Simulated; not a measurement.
# Co2VGa, r2SCANh: a self-consistent calculation at fixed positions

Program: an electronic-structure code (development build), plane waves with its own PAW datasets. The cell is strained, with displaced atoms. It was generated, and needn't be a real material.

## Input

Lengths are in Å, energies in eV and positions fractional. Keys for the starting density, mixing and convergence are left out.

```yaml
crystal:
  lattice:
    - [-0.004548, 2.865057, 2.85233]
    - [2.86151, 0.011434, 2.836348]
    - [2.85612, 2.843685, 0.016824]
  atoms:
    - { symbol: Co, position: [0.27042, 0.256549, 0.231257], spin: 3.0 }
    - { symbol: Co, position: [0.753644, 0.794584, 0.739433], spin: 3.0 }
    - { symbol: V, position: [0.49173, 0.475995, 0.518301], spin: 2.0 }
    - { symbol: Ga, position: [0.995848, 0.009539, 1.6e-05] }
kpoints:
  mp_grid: { grid: [3, 3, 3], shift: [0, 0, 0] }
magnetization:
  spin_polarized: true
scf:
  occupations: { method: fermi_dirac }
hamiltonian:
  pseudopotentials: { kind: paw }
  xc: r2scanh
basis:
  ecutwfc: 500
```

## Result

The hybrid ran on the mesh above. Its free energy and density were then corrected to a 5×6×6 mesh, by adding the change that an r2SCAN run showed between the two meshes.

- Free energy: -16967.6372 eV per cell, -4241.9093 eV per atom (its zero depends on the PAW datasets)
- Valence electrons: 60
- k-points at the start of the run: 14
- Spin: collinear
- Total spin moment of the cell: about 1.9 μB

Electrons near each atom are the smooth valence density's integral over a sphere (radii in Å: Co 1.39, V 1.40, Ga 1.40). The spheres may overlap, only waves up to 11 Å⁻¹ are summed, and the values aren't ionic charges. The spin moments are the program's own, from other spheres that don't overlap.

| Atom | Electrons | Spin moment, μB |
|---|---|---|
| Co 1 | 17.10 | 1.36 |
| Co 2 | 17.14 | 1.33 |
| V 3 | 12.55 | -0.33 |
| Ga 4 | 12.68 | -0.01 |

Long-wave Fourier components of the smooth valence density, as the integral over the cell of the density times exp(-iG·r), in electrons:

| h k l | d, Å | Re | Im |
|---|---|---|---|
| 1 0 0 | 3.305 | -0.68 | -0.11 |
| 1 1 1 | 3.298 | -1.69 | -0.77 |
| 0 1 0 | 3.280 | 3.94 | -2.43 |
| 0 0 1 | 3.272 | 1.47 | 1.09 |
| 0 1 1 | 2.861 | -7.47 | 1.44 |
| 1 0 1 | 2.849 | -7.76 | -0.69 |
| 1 1 0 | 2.836 | -7.17 | 7.10 |
| 1 -1 0 | 2.022 | 31.5 | 1.66 |
| 2 1 1 | 2.021 | 31.4 | -3.47 |
| 1 1 2 | 2.015 | 31.7 | -1.38 |
| 1 2 1 | 2.014 | 30.3 | -4.96 |
| 1 0 -1 | 2.014 | 31.4 | -2.08 |
| 0 1 -1 | 1.998 | 30.7 | -3.71 |
| 1 -1 -1 | 1.726 | 4.76 | 0.44 |

This state isn't known to be the ground state. The atoms' spin moments are those before the correction to the finer mesh.
